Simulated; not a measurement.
# ScCs2Cl6, r2SCAN with spin-orbit coupling: a self-consistent calculation at fixed positions

Program: an electronic-structure code (development build), plane waves with its own PAW datasets. The cell is a known structure type with other elements put in, then strained and with its atoms displaced. It was generated, and needn't be a real material.

## Input

Lengths are in Å, energies in eV and positions fractional. Keys for the starting density, mixing and convergence are left out.

```yaml
crystal:
  lattice:
    - [-0.255089, 5.17116, 5.399432]
    - [4.84873, 0.068694, 5.075649]
    - [4.950398, 4.949045, -0.032974]
  atoms:
    - { symbol: Sc, position: [0.995076, 0.003191, 0.006482] }
    - { symbol: Cs, position: [0.240466, 0.238883, 0.276231] }
    - { symbol: Cs, position: [0.743142, 0.743561, 0.73216] }
    - { symbol: Cl, position: [0.764035, 0.218373, 0.228016] }
    - { symbol: Cl, position: [0.224442, 0.799266, 0.260983] }
    - { symbol: Cl, position: [0.255925, 0.815509, 0.736119] }
    - { symbol: Cl, position: [0.706751, 0.234785, 0.799612] }
    - { symbol: Cl, position: [0.216804, 0.232833, 0.783501] }
    - { symbol: Cl, position: [0.728474, 0.78477, 0.24522] }
kpoints:
  mp_grid: { grid: [3, 3, 3], shift: [0.5, 0.0, 0.0] }
magnetization:
  noncollinear: true
  spin_orbit: true
scf:
  occupations: { method: gaussian, width: 0.0314 }
hamiltonian:
  pseudopotentials: { kind: paw_fr }
  xc: r2scan
basis:
  ecutwfc: 500
```

## Result

- Free energy: -20002.7122 eV per cell, -2222.5236 eV per atom (its zero depends on the PAW datasets)
- Energy extrapolated to zero smearing: -20002.7071 eV per cell
- Valence electrons: 71
- k-points at the start of the run: 14
- Spin: spinor wavefunctions, with every site's spin moment under 0.01 μB

Electrons near each atom are the smooth valence density's integral over a sphere (radii in Å: Sc 1.40, Cs 1.40, Cl 1.28). The spheres may overlap, only waves up to 11 Å⁻¹ are summed, and the values aren't ionic charges.

| Atom | Electrons |
|---|---|
| Sc 1 | 9.88 |
| Cs 2 | 6.70 |
| Cs 3 | 6.69 |
| Cl 4 | 6.30 |
| Cl 5 | 6.23 |
| Cl 6 | 6.25 |
| Cl 7 | 6.17 |
| Cl 8 | 6.24 |
| Cl 9 | 6.18 |

Long-wave Fourier components of the smooth valence density, as its integral over the cell times exp(-iG·r), in electrons:

| h k l | d, Å | Re | Im |
|---|---|---|---|
| 1 0 0 | 6.192 | 9.36 | 0.19 |
| 0 0 1 | 5.845 | 10.3 | -0.72 |
| 1 1 1 | 5.796 | 13.3 | -0.23 |
| 0 1 0 | 5.701 | 16.9 | -0.89 |
| 1 1 0 | 5.238 | 7.36 | -3.14 |
| 1 0 1 | 5.018 | 7.99 | 0.79 |
| 0 1 1 | 5.017 | 8.06 | -5.78 |
| 1 0 -1 | 3.753 | 6.40 | 3.99 |
| 2 1 1 | 3.728 | 6.75 | -2.92 |
| 1 -1 0 | 3.598 | 7.31 | -0.79 |
| 0 1 -1 | 3.528 | 6.59 | -1.99 |
| 1 2 1 | 3.506 | 7.53 | 0.53 |
| 1 1 2 | 3.500 | 6.79 | 1.18 |
| 2 1 0 | 3.257 | 0.46 | -0.67 |

A later search on this cell and these settings reached a state 6.3 meV per atom lower, so the state above isn't the ground state.
